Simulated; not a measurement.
# Ho2Co4, PBE: a self-consistent calculation at fixed positions

Program: an electronic-structure code (development build), plane waves with its own PAW datasets. The cell is a known structure type with other elements put in, then strained and with its atoms displaced. It was generated, and needn't be a real material.

## Input

Lengths are in Å, energies in eV and positions fractional. Keys for the starting density, mixing and convergence are left out.

```yaml
crystal:
  lattice:
    - [-0.014933, 3.588762, 3.569601]
    - [3.530907, -0.006609, 3.561277]
    - [3.531704, 3.581234, -0.007406]
  atoms:
    - { symbol: Ho, position: [0.999677, 0.002137, 0.994886] }
    - { symbol: Ho, position: [0.236548, 0.254114, 0.254946] }
    - { symbol: Co, position: [0.631239, 0.611908, 0.623247] }
    - { symbol: Co, position: [0.145693, 0.623053, 0.607163] }
    - { symbol: Co, position: [0.615256, 0.628047, 0.128497] }
    - { symbol: Co, position: [0.626759, 0.122626, 0.623627] }
kpoints:
  mp_grid: { grid: [4, 5, 5], shift: [0.0, 0.5, 0.5] }
magnetization:
  spin_polarized: false
scf:
  occupations: { method: fermi_dirac }
  lower_state_search: "off"
hamiltonian:
  pseudopotentials: { kind: paw }
  xc: pbe
basis:
  ecutwfc: 420
```

## Result

- Free energy: -43139.2043 eV per cell, -7189.8674 eV per atom (its zero depends on the PAW datasets)
- Energy extrapolated to zero smearing: -43138.4488 eV per cell
- Valence electrons: 110
- k-points at the start of the run: 51
- Spin: not polarised

Electrons near each atom are the smooth valence density's integral over a sphere (radii in Å: Ho 1.40, Co 1.39). The spheres may overlap, only waves up to 11 Å⁻¹ are summed, and the values aren't ionic charges.

| Atom | Electrons |
|---|---|
| Ho 1 | 19.12 |
| Ho 2 | 19.14 |
| Co 3 | 16.81 |
| Co 4 | 16.83 |
| Co 5 | 16.81 |
| Co 6 | 16.81 |

Long-wave Fourier components of the smooth valence density, as its integral over the cell times exp(-iG·r), in electrons:

| h k l | d, Å | Re | Im |
|---|---|---|---|
| 1 0 0 | 4.129 | -4.20 | 2.80 |
| 0 0 1 | 4.117 | -6.10 | 2.99 |
| 0 1 0 | 4.116 | -5.09 | 3.22 |
| 1 1 1 | 4.106 | -4.83 | -3.49 |
| 1 0 1 | 3.588 | -0.70 | -0.30 |
| 1 1 0 | 3.569 | 2.75 | -1.13 |
| 0 1 1 | 3.539 | 3.23 | 1.29 |
| 2 1 1 | 2.531 | 23.7 | 3.93 |
| 0 1 -1 | 2.530 | 23.6 | -0.91 |
| 1 -1 0 | 2.525 | 23.6 | 2.95 |
| 1 0 -1 | 2.518 | 23.9 | 2.00 |
| 1 1 2 | 2.515 | 23.5 | 1.31 |
| 1 2 1 | 2.507 | 23.7 | -1.67 |
| 2 0 1 | 2.163 | 25.5 | 22.5 |

This state isn't known to be the ground state.
